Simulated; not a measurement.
# Rh4Sr2, PBE: a self-consistent calculation at fixed positions

Program: an electronic-structure code (development build), plane waves with its own PAW datasets. The cell is strained, with displaced atoms. It was generated, and needn't be a real material.

## Input

Lengths are in Å, energies in eV and positions fractional. Keys for the starting density, mixing and convergence are left out.

```yaml
crystal:
  lattice:
    - [0.034283, 3.846732, 4.194721]
    - [3.911025, 0.087645, 4.141358]
    - [3.811093, 3.693438, 0.187577]
  atoms:
    - { symbol: Rh, position: [0.618881, 0.656274, 0.611287] }
    - { symbol: Rh, position: [0.106015, 0.616287, 0.65815] }
    - { symbol: Rh, position: [0.626407, 0.610211, 0.148112] }
    - { symbol: Rh, position: [0.6096, 0.092815, 0.643622] }
    - { symbol: Sr, position: [0.030446, 0.002386, 0.969174] }
    - { symbol: Sr, position: [0.293329, 0.216333, 0.220677] }
kpoints:
  mp_grid: { grid: [4, 4, 4], shift: [0.0, 0.5, 0.5] }
magnetization:
  spin_polarized: false
scf:
  occupations: { method: fermi_dirac }
  lower_state_search: "off"
hamiltonian:
  pseudopotentials: { kind: paw }
  xc: pbe
basis:
  ecutwfc: 420
```

## Result

- Free energy: -32700.9344 eV per cell, -5450.1557 eV per atom (its zero depends on the PAW datasets)
- Energy extrapolated to zero smearing: -32700.8243 eV per cell
- Valence electrons: 88
- k-points at the start of the run: 32
- Spin: not polarised

Electrons near each atom are the smooth valence density's integral over a sphere (radii in Å: Rh 1.40, Sr 1.40). The spheres may overlap, only waves up to 11 Å⁻¹ are summed, and the values aren't ionic charges.

| Atom | Electrons |
|---|---|
| Rh 1 | 16.27 |
| Rh 2 | 16.22 |
| Rh 3 | 16.25 |
| Rh 4 | 16.30 |
| Sr 5 | 8.20 |
| Sr 6 | 8.25 |

Long-wave Fourier components of the smooth valence density, as its integral over the cell times exp(-iG·r), in electrons:

| h k l | d, Å | Re | Im |
|---|---|---|---|
| 1 1 1 | 4.583 | -11.8 | -14.2 |
| 1 0 0 | 4.540 | -14.7 | 11.5 |
| 0 1 0 | 4.454 | -8.73 | 15.0 |
| 0 0 1 | 4.305 | -10.3 | 14.5 |
| 1 1 0 | 4.066 | -7.24 | -1.46 |
| 0 1 1 | 3.842 | -3.40 | -1.11 |
| 1 0 1 | 3.721 | 4.36 | 0.41 |
| 1 2 1 | 2.842 | 9.37 | 0.70 |
| 2 1 1 | 2.834 | 7.94 | 0.04 |
| 1 0 -1 | 2.745 | 7.80 | -6.28 |
| 1 -1 0 | 2.698 | 7.12 | -0.88 |
| 0 1 -1 | 2.664 | 7.70 | -6.20 |
| 1 1 2 | 2.648 | 7.35 | 2.05 |
| 2 2 1 | 2.483 | 17.6 | -13.8 |

This state isn't known to be the ground state.
